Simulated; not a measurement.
# Ti2O4, B3LYP: a self-consistent calculation at fixed positions

Program: an electronic-structure code (development build), plane waves with its own PAW datasets. The cell is strained, with displaced atoms. It was generated, and needn't be a real material.

## Input

Lengths are in Å, energies in eV and positions fractional. Keys for the starting density, mixing and convergence are left out.

```yaml
crystal:
  lattice:
    - [-1.98238484, 1.83619178, 4.79154123]
    - [1.99235003, -1.95252772, 4.84174294]
    - [1.96754908, 1.93769196, -4.83778201]
  atoms:
    - { symbol: Ti, position: [0.99295714, 0.98862159, 0.99412933], spin: 1.0 }
    - { symbol: Ti, position: [0.75585382, 0.25245896, 0.50236416], spin: 1.0 }
    - { symbol: O, position: [0.17090396, 0.17565464, 0.99588026] }
    - { symbol: O, position: [0.92589366, 0.42934391, 0.49989382] }
    - { symbol: O, position: [0.57472878, 0.07501748, 0.49914222] }
    - { symbol: O, position: [0.82757237, 0.83021741, 0.00628914] }
kpoints:
  mp_grid: { grid: [3, 3, 4], shift: [0, 0, 0] }
magnetization:
  spin_polarized: true
scf:
  occupations: { method: fermi_dirac, width: 0.0138 }
hamiltonian:
  pseudopotentials: { kind: paw }
  xc: b3lyp
basis:
  ecutwfc: 420
```

## Result

The hybrid ran on the mesh above. Its free energy and density were then corrected to a 5×5×7 mesh, by adding the change that a BLYP run showed between the two meshes.

- Free energy: -7292.5206 eV per cell, -1215.4201 eV per atom (its zero depends on the PAW datasets)
- Valence electrons: 48
- k-points at the start of the run: 19
- Spin: collinear, with every site's spin moment under 0.01 μB

Electrons near each atom are the smooth valence density's integral over a sphere (radii in Å: Ti 1.40, O 0.95). The spheres may overlap, only waves up to 11 Å⁻¹ are summed, and the values aren't ionic charges.

| Atom | Electrons |
|---|---|
| Ti 1 | 12.84 |
| Ti 2 | 12.68 |
| O 3 | 5.90 |
| O 4 | 5.92 |
| O 5 | 5.92 |
| O 6 | 5.97 |

Long-wave Fourier components of the smooth valence density, as its integral over the cell times exp(-iG·r), in electrons:

| h k l | d, Å | Re | Im |
|---|---|---|---|
| 1 1 -1 | 4.816 | 0.14 | 0.97 |
| 0 1 0 | 3.665 | 12.6 | -12.1 |
| 1 0 -1 | 3.660 | 12.4 | -12.6 |
| 0 1 -1 | 3.542 | 12.4 | 12.6 |
| 1 0 0 | 3.484 | 12.8 | 12.7 |
| 1 -1 0 | 2.742 | 0.00 | 0.04 |
| 0 0 1 | 2.721 | 0.00 | 0.24 |
| 1 2 -1 | 2.496 | -1.80 | -0.63 |
| 2 1 -2 | 2.491 | -1.61 | -1.27 |
| 1 2 -2 | 2.475 | -1.79 | 2.63 |
| 2 1 -1 | 2.416 | -2.13 | 2.52 |
| 2 2 -2 | 2.408 | 6.93 | 0.59 |
| 0 2 -1 | 2.402 | 2.60 | 0.82 |
| 1 1 -2 | 2.386 | 2.54 | 0.21 |

This state isn't known to be the ground state. A hybrid can settle in a wrong state on a partly filled d or f shell, so these values are doubtful.
